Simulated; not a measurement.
# RhMn3NO3ZrCa, a composed functional: a self-consistent calculation at fixed positions

Program: an electronic-structure code (development build), plane waves with its own PAW datasets. The cell is a stack of two films. It was generated, and needn't be a real material.

## Input

Lengths are in Å, energies in eV and positions fractional. Keys for the starting density, mixing and convergence are left out.

```yaml
crystal:
  lattice:
    - [3.86739, 0.043754, 0.037047]
    - [0.043754, 4.00984, -0.023762]
    - [0.080145, -0.051404, 9.007829]
  atoms:
    - { symbol: Rh, position: [0.315846, 0.962225, 0.123814] }
    - { symbol: Mn, position: [0.339812, 0.486876, 0.332208] }
    - { symbol: Mn, position: [0.815557, 0.997276, 0.33352] }
    - { symbol: Mn, position: [0.895394, 0.49331, 0.110232] }
    - { symbol: "N", position: [0.83659, 0.459348, 0.32886] }
    - { symbol: O, position: [0.94395, 0.064245, 0.594852] }
    - { symbol: O, position: [0.447146, 0.535832, 0.580495] }
    - { symbol: O, position: [0.500575, 0.067604, 0.825015] }
    - { symbol: Zr, position: [0.450418, 0.078184, 0.589872] }
    - { symbol: Ca, position: [0.979159, 0.593001, 0.816221] }
kpoints:
  mp_grid: { grid: [5, 5, 2], shift: [0.5, 0.0, 0.5] }
magnetization:
  spin_polarized: false
scf:
  occupations: { method: fermi_dirac, width: 0.0122 }
  lower_state_search: "off"
hamiltonian:
  pseudopotentials: { kind: paw }
  xc: { exchange: r2scan, correlation: pbesol }
basis:
  ecutwfc: 500
```

## Result

- Free energy: -26270.0209 eV per cell, -2627.0021 eV per atom (its zero depends on the PAW datasets)
- Energy extrapolated to zero smearing: -26270.0188 eV per cell
- Valence electrons: 107
- k-points at the start of the run: 25
- Spin: not polarised

Electrons near each atom are the smooth valence density's integral over a sphere (radii in Å: Rh 1.40, Mn 1.40, N 1.02, O 0.95, Zr 1.40, Ca 1.40). The spheres may overlap, only waves up to 11 Å⁻¹ are summed, and the values aren't ionic charges.

| Atom | Electrons |
|---|---|
| Rh 1 | 16.08 |
| Mn 2 | 14.91 |
| Mn 3 | 14.83 |
| Mn 4 | 14.50 |
| N 5 | 5.05 |
| O 6 | 5.90 |
| O 7 | 5.87 |
| O 8 | 5.61 |
| Zr 9 | 11.07 |
| Ca 10 | 8.32 |

Long-wave Fourier components of the smooth valence density, as its integral over the cell times exp(-iG·r), in electrons:

| h k l | d, Å | Re | Im |
|---|---|---|---|
| 0 0 1 | 9.006 | -6.84 | -23.9 |
| 0 0 2 | 4.503 | -12.2 | -8.31 |
| 0 1 0 | 4.009 | 2.48 | -2.15 |
| 1 0 0 | 3.866 | -1.03 | -1.58 |
| 0 1 -1 | 3.679 | -4.82 | 1.60 |
| 0 1 1 | 3.646 | -2.36 | 11.6 |
| 1 0 1 | 3.577 | 9.75 | -7.13 |
| 1 0 -1 | 3.529 | 9.08 | 2.14 |
| 0 1 -2 | 3.012 | 2.81 | 6.17 |
| 0 0 3 | 3.002 | 3.31 | -3.78 |
| 0 1 2 | 2.977 | 1.56 | -8.96 |
| 1 0 2 | 2.961 | -11.3 | -0.79 |
| 1 0 -2 | 2.907 | 5.73 | -3.52 |
| 1 1 0 | 2.814 | -7.32 | 4.06 |

This state isn't known to be the ground state.
